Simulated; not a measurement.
# C4Ir2Si4, B3LYP: a self-consistent calculation at fixed positions

Program: an electronic-structure code (development build), plane waves with its own PAW datasets. The cell is a known structure type with other elements put in, at an estimated volume. It was generated, and needn't be a real material.

## Input

Lengths are in Å, energies in eV and positions fractional. Keys for the starting density, mixing and convergence are left out.

```yaml
crystal:
  lattice:
    - [5.482295, 0.0, 0.0]
    - [0.0, 5.482295, 0.0]
    - [0.0, 0.0, 3.886457]
  atoms:
    - { symbol: C, position: [0.1601, 0.6601, 0.5] }
    - { symbol: C, position: [0.3399, 0.1601, 0.5] }
    - { symbol: C, position: [0.8399, 0.3399, 0.5] }
    - { symbol: C, position: [0.6601, 0.8399, 0.5] }
    - { symbol: Ir, position: [0.0, 0.0, 0.0] }
    - { symbol: Ir, position: [0.5, 0.5, 0.0] }
    - { symbol: Si, position: [0.3618, 0.8618, 0.5] }
    - { symbol: Si, position: [0.1382, 0.3618, 0.5] }
    - { symbol: Si, position: [0.6382, 0.1382, 0.5] }
    - { symbol: Si, position: [0.8618, 0.6382, 0.5] }
kpoints:
  mp_grid: { grid: [2, 2, 3], shift: [0, 0, 0] }
magnetization:
  spin_polarized: false
scf:
  occupations: { method: fermi_dirac }
hamiltonian:
  pseudopotentials: { kind: paw }
  xc: b3lyp
basis:
  ecutwfc: 420
```

## Result

The hybrid ran on the mesh above. Its free energy and density were then corrected to a 4×4×5 mesh, by adding the change that a BLYP run showed between the two meshes.

- Free energy: -27445.2570 eV per cell, -2744.5257 eV per atom (its zero depends on the PAW datasets)
- Valence electrons: 66
- k-points at the start of the run: 6
- Spin: not polarised

Electrons near each atom are the smooth valence density's integral over a sphere (radii in Å: C 1.06, Ir 1.40, Si 1.40). The spheres may overlap, only waves up to 11 Å⁻¹ are summed, and the values aren't ionic charges.

| Atom | Electrons |
|---|---|
| C 1 | 4.74 |
| C 2 | 4.74 |
| C 3 | 4.74 |
| C 4 | 4.74 |
| Ir 5 | 15.79 |
| Ir 6 | 15.79 |
| Si 7 | 6.01 |
| Si 8 | 6.01 |
| Si 9 | 6.01 |
| Si 10 | 6.01 |

Long-wave Fourier components of the smooth valence density, as its integral over the cell times exp(-iG·r), in electrons:

| h k l | d, Å | Re | Im |
|---|---|---|---|
| 0 0 1 | 3.886 | 4.95 | 0.00 |
| 1 1 0 | 3.877 | 18.0 | 0.00 |
| 1 -1 0 | 3.877 | 18.0 | 0.00 |
| 1 1 1 | 2.745 | 22.5 | 0.00 |
| 1 1 -1 | 2.745 | 22.5 | 0.00 |
| 1 -1 1 | 2.745 | 22.5 | 0.00 |
| 1 -1 -1 | 2.745 | 22.5 | 0.00 |
| 0 2 0 | 2.741 | 13.7 | 0.00 |
| 2 0 0 | 2.741 | 13.7 | 0.00 |
| 1 2 0 | 2.452 | -4.85 | 0.00 |
| 1 -2 0 | 2.452 | 4.85 | 0.00 |
| 2 1 0 | 2.452 | 4.85 | 0.00 |
| 2 -1 0 | 2.452 | -4.85 | 0.00 |
| 0 2 1 | 2.240 | 17.1 | 0.00 |

This state isn't known to be the ground state.
